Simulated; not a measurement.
# SrCuO2, a composed functional: a self-consistent calculation at fixed positions

Program: an electronic-structure code (development build), plane waves with its own PAW datasets. The cell is a known structure type with other elements put in, at an estimated volume. It was generated, and needn't be a real material.

## Input

Lengths are in Å, energies in eV and positions fractional. Keys for the starting density, mixing and convergence are left out.

```yaml
crystal:
  lattice:
    - [4.06572925, 0.0, 0.0]
    - [0.0, 4.06572925, 0.0]
    - [0.0, 0.0, 3.53981227]
  atoms:
    - { symbol: Sr, position: [0.5, 0.5, 0.5] }
    - { symbol: Cu, position: [0.0, 0.0, 0.0], spin: 1.0 }
    - { symbol: O, position: [0.5, 0.0, 0.0] }
    - { symbol: O, position: [0.0, 0.5, 0.0] }
kpoints:
  mp_grid: { grid: [3, 3, 3], shift: [0, 0, 0] }
magnetization:
  spin_polarized: true
scf:
  occupations: { method: fermi_dirac }
hamiltonian:
  pseudopotentials: { kind: paw }
  xc:
    exchange: pbe
    correlation: pbe
    exx: { coeff: 0.24, omega: 0.22 }
basis:
  ecutwfc: 420
```

## Result

The hybrid ran on the mesh above. Its free energy and density were then corrected to a 5×5×5 mesh, by adding the change that a PBE run showed between the two meshes.

- Free energy: -11306.7521 eV per cell, -2826.6880 eV per atom (its zero depends on the PAW datasets)
- Valence electrons: 41
- k-points at the start of the run: 6
- Spin: collinear
- Total spin moment of the cell: about 0.1 μB

Electrons near each atom are the smooth valence density's integral over a sphere (radii in Å: Sr 1.40, Cu 1.40, O 0.95). The spheres may overlap, only waves up to 11 Å⁻¹ are summed, and the values aren't ionic charges. The spin moments are the program's own, from other spheres that don't overlap.

| Atom | Electrons | Spin moment, μB |
|---|---|---|
| Sr 1 | 8.05 | 0.00 |
| Cu 2 | 18.67 | 0.11 |
| O 3 | 5.62 | -0.01 |
| O 4 | 5.62 | -0.01 |

Long-wave Fourier components of the smooth valence density, as its integral over the cell times exp(-iG·r), in electrons:

| h k l | d, Å | Re | Im |
|---|---|---|---|
| 0 1 0 | 4.066 | 9.80 | 0.00 |
| 1 0 0 | 4.066 | 9.80 | 0.00 |
| 0 0 1 | 3.540 | 19.9 | 0.00 |
| 1 1 0 | 2.875 | 9.78 | 0.00 |
| 1 -1 0 | 2.875 | 9.78 | 0.00 |
| 0 1 1 | 2.670 | 17.7 | 0.00 |
| 0 1 -1 | 2.670 | 17.7 | 0.00 |
| 1 0 1 | 2.670 | 17.7 | 0.00 |
| 1 0 -1 | 2.670 | 17.7 | 0.00 |
| 1 1 1 | 2.232 | 2.51 | 0.00 |
| 1 1 -1 | 2.232 | 2.51 | 0.00 |
| 1 -1 1 | 2.232 | 2.51 | 0.00 |
| 1 -1 -1 | 2.232 | 2.51 | 0.00 |
| 0 2 0 | 2.033 | 20.2 | 0.00 |

This state isn't known to be the ground state.
